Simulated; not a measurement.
# Yb2P2, r2SCAN: a self-consistent calculation at fixed positions

Program: an electronic-structure code (development build), plane waves with its own PAW datasets. The cell is a known structure type with other elements put in, at an estimated volume. It was generated, and needn't be a real material.

## Input

Lengths are in Å, energies in eV and positions fractional. Keys for the starting density, mixing and convergence are left out.

```yaml
crystal:
  lattice:
    - [5.60820754, 2.80410377, 2.80410377]
    - [2.80410377, 5.60820754, 2.80410377]
    - [2.80410377, 2.80410377, 5.60820754]
  atoms:
    - { symbol: Yb, position: [0.0, 0.0, 0.0], spin: 1.0 }
    - { symbol: Yb, position: [0.5, 0.5, 0.5], spin: -1.0 }
    - { symbol: P, position: [0.25, 0.25, 0.25] }
    - { symbol: P, position: [0.75, 0.75, 0.75] }
kpoints:
  mp_grid: { grid: [5, 5, 5], shift: [0.5, 0.5, 0.5] }
magnetization:
  spin_polarized: true
scf:
  occupations: { method: fermi_dirac }
hamiltonian:
  pseudopotentials: { kind: paw }
  xc: r2scan
basis:
  ecutwfc: 500
```

## Result

- Free energy: -29135.9198 eV per cell, -7283.9799 eV per atom (its zero depends on the PAW datasets)
- Energy extrapolated to zero smearing: -29135.8358 eV per cell
- Valence electrons: 58
- k-points at the start of the run: 19
- Spin: collinear
- Total spin moment of the cell: about 0.0 μB

Electrons near each atom are the smooth valence density's integral over a sphere (radii in Å: Yb 1.40, P 1.39). The spheres may overlap, only waves up to 11 Å⁻¹ are summed, and the values aren't ionic charges. The spin moments are the program's own, from other spheres that don't overlap.

| Atom | Electrons | Spin moment, μB |
|---|---|---|
| Yb 1 | 21.99 | 0.57 |
| Yb 2 | 21.99 | -0.57 |
| P 3 | 4.63 | 0.00 |
| P 4 | 4.63 | 0.00 |

Long-wave Fourier components of the smooth valence density, as its integral over the cell times exp(-iG·r), in electrons:

| h k l | d, Å | Re | Im |
|---|---|---|---|
| 2 2 2 | 3.238 | 29.8 | 0.00 |
| 0 1 1 | 3.238 | 29.8 | 0.00 |
| 1 0 1 | 3.238 | 29.8 | 0.00 |
| 1 1 0 | 3.238 | 29.8 | 0.00 |
| 1 1 2 | 2.804 | 34.5 | 0.00 |
| 1 2 1 | 2.804 | 34.5 | 0.00 |
| 2 1 1 | 2.804 | 34.5 | 0.00 |
| 1 -1 0 | 1.983 | 24.0 | 0.00 |
| 2 3 3 | 1.983 | 24.0 | 0.00 |
| 3 3 2 | 1.983 | 24.0 | 0.00 |
| 0 1 -1 | 1.983 | 24.0 | 0.00 |
| 1 0 -1 | 1.983 | 24.0 | 0.00 |
| 3 2 3 | 1.983 | 24.0 | 0.00 |
| 1 3 2 | 1.691 | 19.5 | 0.00 |

This state isn't known to be the ground state.
